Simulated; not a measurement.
# Cr4Si2O8, PBE +U: a self-consistent calculation at fixed positions

Program: an electronic-structure code (development build), plane waves with its own PAW datasets. The cell is strained, with displaced atoms. It was generated, and needn't be a real material.

## Input

Lengths are in Å, energies in eV and positions fractional. Keys for the starting density, mixing and convergence are left out.

```yaml
crystal:
  lattice:
    - [-2.827608, 0.043352, 4.785499]
    - [2.82688, 0.086706, 4.785066]
    - [2.8697, 5.661676, 0.075535]
  atoms:
    - { symbol: Cr, position: [0.482278, 0.480407, 0.256725], spin: 3.0 }
    - { symbol: Cr, position: [0.768093, 0.771213, 0.246099], spin: 3.0 }
    - { symbol: Cr, position: [0.520703, 0.520587, 0.751139], spin: -3.0 }
    - { symbol: Cr, position: [0.231164, 0.23129, 0.744205], spin: -3.0 }
    - { symbol: Si, position: [0.128079, 0.123283, 0.248193], spin: 0.0 }
    - { symbol: Si, position: [0.877987, 0.868981, 0.754218], spin: 0.0 }
    - { symbol: O, position: [0.325581, 0.136767, 0.090801], spin: 0.0 }
    - { symbol: O, position: [0.143981, 0.315607, 0.408066], spin: 0.0 }
    - { symbol: O, position: [0.262825, 0.778295, 0.40557], spin: 0.0 }
    - { symbol: O, position: [0.773389, 0.264247, 0.097251], spin: 0.0 }
    - { symbol: O, position: [0.674004, 0.85975, 0.898784], spin: 0.0 }
    - { symbol: O, position: [0.86513, 0.675107, 0.599822], spin: 0.0 }
    - { symbol: O, position: [0.739967, 0.218943, 0.60203], spin: 0.0 }
    - { symbol: O, position: [0.221874, 0.736224, 0.898228], spin: 0.0 }
kpoints:
  mp_grid: { grid: [4, 4, 3], shift: [0.0, 0.5, 0.0] }
magnetization:
  spin_polarized: true
scf:
  occupations: { method: fermi_dirac }
hamiltonian:
  pseudopotentials: { kind: paw }
  xc: pbe
  hubbard:
    projectors: all-electron-ortho-atomic
    sites: [{ species: Cr, l: d, u: 2.47, j: 0.68 }]
basis:
  ecutwfc: 420
```

## Result

- Free energy: -19326.6950 eV per cell, -1380.4782 eV per atom (its zero depends on the PAW datasets)
- Energy extrapolated to zero smearing: -19326.6950 eV per cell
- Valence electrons: 112
- k-points at the start of the run: 24
- Spin: collinear
- Total spin moment of the cell: about 0.0 μB

Electrons near each atom are the smooth valence density's integral over a sphere (radii in Å: Cr 1.40, Si 1.40, O 0.95). The spheres may overlap, only waves up to 11 Å⁻¹ are summed, and the values aren't ionic charges. The spin moments are the program's own, from other spheres that don't overlap.

| Atom | Electrons | Spin moment, μB |
|---|---|---|
| Cr 1 | 13.30 | -2.94 |
| Cr 2 | 13.34 | 2.96 |
| Cr 3 | 13.39 | 2.94 |
| Cr 4 | 13.49 | -2.88 |
| Si 5 | 7.06 | 0.00 |
| Si 6 | 7.47 | 0.00 |
| O 7 | 5.86 | -0.01 |
| O 8 | 5.85 | -0.02 |
| O 9 | 5.89 | 0.01 |
| O 10 | 5.84 | 0.02 |
| O 11 | 5.88 | 0.01 |
| O 12 | 5.85 | 0.01 |
| O 13 | 5.88 | -0.01 |
| O 14 | 5.87 | -0.01 |

Long-wave Fourier components of the smooth valence density, as its integral over the cell times exp(-iG·r), in electrons:

| h k l | d, Å | Re | Im |
|---|---|---|---|
| 0 0 1 | 5.638 | -0.55 | 0.92 |
| 1 1 0 | 4.784 | -0.16 | -0.15 |
| 0 1 1 | 4.513 | 14.0 | 0.41 |
| 1 0 0 | 4.471 | -14.2 | 0.00 |
| 1 0 -1 | 4.469 | -14.1 | 0.69 |
| 0 1 0 | 4.425 | -13.5 | 0.08 |
| 1 1 1 | 3.697 | 0.97 | -0.22 |
| 1 1 -1 | 3.600 | -1.68 | 0.36 |
| 0 1 2 | 3.014 | -0.05 | -1.52 |
| 1 0 1 | 2.976 | 0.43 | 1.24 |
| 1 0 -2 | 2.974 | 0.16 | 0.14 |
| 0 1 -1 | 2.937 | 0.00 | 0.76 |
| 1 -1 -1 | 2.827 | -0.43 | -0.04 |
| 0 0 2 | 2.819 | -25.9 | -0.18 |

This state isn't known to be the ground state.
